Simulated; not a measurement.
# Cm2Bi2, r2SCAN: a self-consistent calculation at fixed positions

Program: an electronic-structure code (development build), plane waves with its own PAW datasets. The cell is a crystal's, with a point defect. It was generated, and needn't be a real material.

## Input

Lengths are in Å, energies in eV and positions fractional. Keys for the starting density, mixing and convergence are left out.

```yaml
crystal:
  lattice:
    - [-3.201354, 0.007182, 3.351563]
    - [3.003875, 0.119601, 3.154084]
    - [0.112419, 6.480471, 0.126782]
  atoms:
    - { symbol: Cm, position: [0.004507, 0.98161, 0.992437] }
    - { symbol: Bi, position: [0.506554, 0.477136, 0.495301] }
    - { symbol: Cm, position: [0.980928, 0.984752, 0.521159] }
    - { symbol: Bi, position: [0.499774, 0.514613, 0.011663] }
kpoints:
  mp_grid: { grid: [4, 4, 3], shift: [0.5, 0.0, 0.5] }
magnetization:
  spin_polarized: false
scf:
  occupations: { method: fermi_dirac }
  lower_state_search: standard
hamiltonian:
  pseudopotentials: { kind: paw }
  xc: r2scan
basis:
  ecutwfc: 500
```

## Result

- Free energy: -57210.9614 eV per cell, -14302.7404 eV per atom (its zero depends on the PAW datasets)
- Energy extrapolated to zero smearing: -57210.8648 eV per cell
- Valence electrons: 66
- k-points at the start of the run: 24
- Spin: not polarised

Electrons near each atom are the smooth valence density's integral over a sphere (radii in Å: Cm 1.40, Bi 1.40). The spheres may overlap, only waves up to 11 Å⁻¹ are summed, and the values aren't ionic charges.

| Atom | Electrons |
|---|---|
| Cm 1 | 15.53 |
| Bi 2 | 13.00 |
| Cm 3 | 15.53 |
| Bi 4 | 13.00 |

Long-wave Fourier components of the smooth valence density, as its integral over the cell times exp(-iG·r), in electrons:

| h k l | d, Å | Re | Im |
|---|---|---|---|
| 0 0 1 | 6.473 | 0.09 | 1.46 |
| 1 0 0 | 4.630 | 4.15 | 1.67 |
| 0 1 0 | 4.346 | 4.12 | 2.17 |
| 1 0 1 | 3.768 | 0.02 | 0.98 |
| 1 0 -1 | 3.764 | 0.35 | -5.28 |
| 0 1 1 | 3.701 | -0.16 | 5.60 |
| 0 1 -1 | 3.522 | 0.21 | -0.55 |
| 1 1 0 | 3.246 | 37.5 | 3.24 |
| 0 0 2 | 3.237 | 37.6 | -2.49 |
| 1 -1 0 | 3.097 | 35.8 | -1.92 |
| 1 1 1 | 2.950 | -0.09 | -1.75 |
| 1 1 -1 | 2.855 | 0.57 | -3.47 |
| 1 -1 -1 | 2.835 | 0.01 | -0.39 |
| 1 -1 1 | 2.754 | 0.10 | 1.40 |

This state isn't known to be the ground state.
